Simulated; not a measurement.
# Zn2O2GaP2, a composed functional: a self-consistent calculation at fixed positions

Program: an electronic-structure code (development build), plane waves with its own PAW datasets. The cell is a known structure type with other elements put in, at an estimated volume. It was generated, and needn't be a real material.

## Input

Lengths are in Å, energies in eV and positions fractional. Keys for the starting density, mixing and convergence are left out.

```yaml
crystal:
  lattice:
    - [2.5498, 4.416382, 0.0]
    - [-2.5498, 4.416382, 0.0]
    - [0.0, 0.0, 7.550953]
  atoms:
    - { symbol: Zn, position: [0.6667, 0.6666, 0.7] }
    - { symbol: Zn, position: [0.3333, 0.3334, 0.3] }
    - { symbol: O, position: [0.6667, 0.6666, 0.45] }
    - { symbol: O, position: [0.3333, 0.3334, 0.55] }
    - { symbol: Ga, position: [0.0, 0.0, 0.0] }
    - { symbol: P, position: [0.6667, 0.6666, 0.25] }
    - { symbol: P, position: [0.3333, 0.3334, 0.75] }
kpoints:
  mp_grid: { grid: [4, 4, 3], shift: [0.0, 0.0, 0.0] }
magnetization:
  spin_polarized: false
scf:
  occupations: { method: fermi_dirac }
  lower_state_search: "off"
hamiltonian:
  pseudopotentials: { kind: paw }
  xc: { exchange: slater, correlation: pbe }
basis:
  ecutwfc: 420
```

## Result

- Free energy: -12607.5805 eV per cell, -1801.0829 eV per atom (its zero depends on the PAW datasets)
- Energy extrapolated to zero smearing: -12607.5143 eV per cell
- Valence electrons: 59
- k-points at the start of the run: 17
- Spin: not polarised

Electrons near each atom are the smooth valence density's integral over a sphere (radii in Å: Zn 1.40, O 0.95, Ga 1.40, P 1.39). The spheres may overlap, only waves up to 11 Å⁻¹ are summed, and the values aren't ionic charges.

| Atom | Electrons |
|---|---|
| Zn 1 | 11.13 |
| Zn 2 | 11.13 |
| O 3 | 5.84 |
| O 4 | 5.84 |
| Ga 5 | 11.39 |
| P 6 | 5.44 |
| P 7 | 5.44 |

Long-wave Fourier components of the smooth valence density, as its integral over the cell times exp(-iG·r), in electrons:

| h k l | d, Å | Re | Im |
|---|---|---|---|
| 0 0 1 | 7.551 | -5.68 | 0.00 |
| 0 1 0 | 4.416 | -7.52 | 0.00 |
| 1 0 0 | 4.416 | -7.50 | 0.00 |
| 1 1 0 | 4.416 | -7.50 | 0.00 |
| 0 1 1 | 3.812 | 9.12 | 0.00 |
| 0 1 -1 | 3.812 | 26.1 | 0.00 |
| 1 0 1 | 3.812 | 9.11 | 0.00 |
| 1 0 -1 | 3.812 | 26.1 | 0.00 |
| 1 1 1 | 3.812 | 26.1 | 0.00 |
| 1 1 -1 | 3.812 | 9.11 | 0.00 |
| 0 0 2 | 3.776 | -2.06 | 0.00 |
| 0 1 2 | 2.870 | 17.3 | 0.00 |
| 0 1 -2 | 2.870 | 9.49 | 0.00 |
| 1 0 2 | 2.870 | 17.3 | 0.00 |

This state isn't known to be the ground state.
